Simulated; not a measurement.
# N2Ni4, a composed functional: a self-consistent calculation at fixed positions

Program: an electronic-structure code (development build), plane waves with its own PAW datasets. The cell is a known structure type with other elements put in, then strained and with its atoms displaced. It was generated, and needn't be a real material.

## Input

Lengths are in Å, energies in eV and positions fractional. Keys for the starting density, mixing and convergence are left out.

```yaml
crystal:
  lattice:
    - [2.567527, -0.000678, 0.006476]
    - [-0.001175, 4.507986, 0.036159]
    - [0.010348, 0.033363, 4.168185]
  atoms:
    - { symbol: "N", position: [0.979871, 0.000212, 0.990496] }
    - { symbol: "N", position: [0.500815, 0.496005, 0.502856] }
    - { symbol: Ni, position: [0.984645, 0.342789, 0.243234] }
    - { symbol: Ni, position: [0.496881, 0.147655, 0.745931] }
    - { symbol: Ni, position: [0.998701, 0.642063, 0.756489] }
    - { symbol: Ni, position: [0.496506, 0.858043, 0.253382] }
kpoints:
  mp_grid: { grid: [7, 4, 4], shift: [0.5, 0.5, 0.5] }
magnetization:
  spin_polarized: false
scf:
  occupations: { method: fermi_dirac }
  lower_state_search: "off"
hamiltonian:
  pseudopotentials: { kind: paw }
  xc: { exchange: r2scan, correlation: pbe }
basis:
  ecutwfc: 500
```

## Result

- Free energy: -24146.1244 eV per cell, -4024.3541 eV per atom (its zero depends on the PAW datasets)
- Energy extrapolated to zero smearing: -24146.0389 eV per cell
- Valence electrons: 82
- k-points at the start of the run: 56
- Spin: not polarised

Electrons near each atom are the smooth valence density's integral over a sphere (radii in Å: N 1.02, Ni 1.38). The spheres may overlap, only waves up to 11 Å⁻¹ are summed, and the values aren't ionic charges.

| Atom | Electrons |
|---|---|
| N 1 | 5.52 |
| N 2 | 5.44 |
| Ni 3 | 19.05 |
| Ni 4 | 19.35 |
| Ni 5 | 19.10 |
| Ni 6 | 19.07 |

Long-wave Fourier components of the smooth valence density, as its integral over the cell times exp(-iG·r), in electrons:

| h k l | d, Å | Re | Im |
|---|---|---|---|
| 0 1 0 | 4.508 | 0.77 | -1.34 |
| 0 0 1 | 4.168 | 0.55 | 0.30 |
| 0 1 1 | 3.085 | 5.18 | -1.23 |
| 0 1 -1 | 3.036 | 6.05 | 1.38 |
| 1 0 0 | 2.567 | -0.08 | 1.19 |
| 0 2 0 | 2.254 | -7.59 | -0.34 |
| 1 -1 0 | 2.232 | -23.4 | -0.37 |
| 1 1 0 | 2.230 | -21.7 | -0.94 |
| 1 0 1 | 2.191 | 7.21 | 0.52 |
| 1 0 -1 | 2.181 | 5.27 | 0.18 |
| 0 0 2 | 2.084 | -38.9 | 0.05 |
| 0 2 1 | 1.996 | 40.0 | 1.28 |
| 1 1 1 | 1.977 | -33.9 | -1.49 |
| 1 -1 -1 | 1.970 | -32.8 | -0.49 |

This state isn't known to be the ground state.
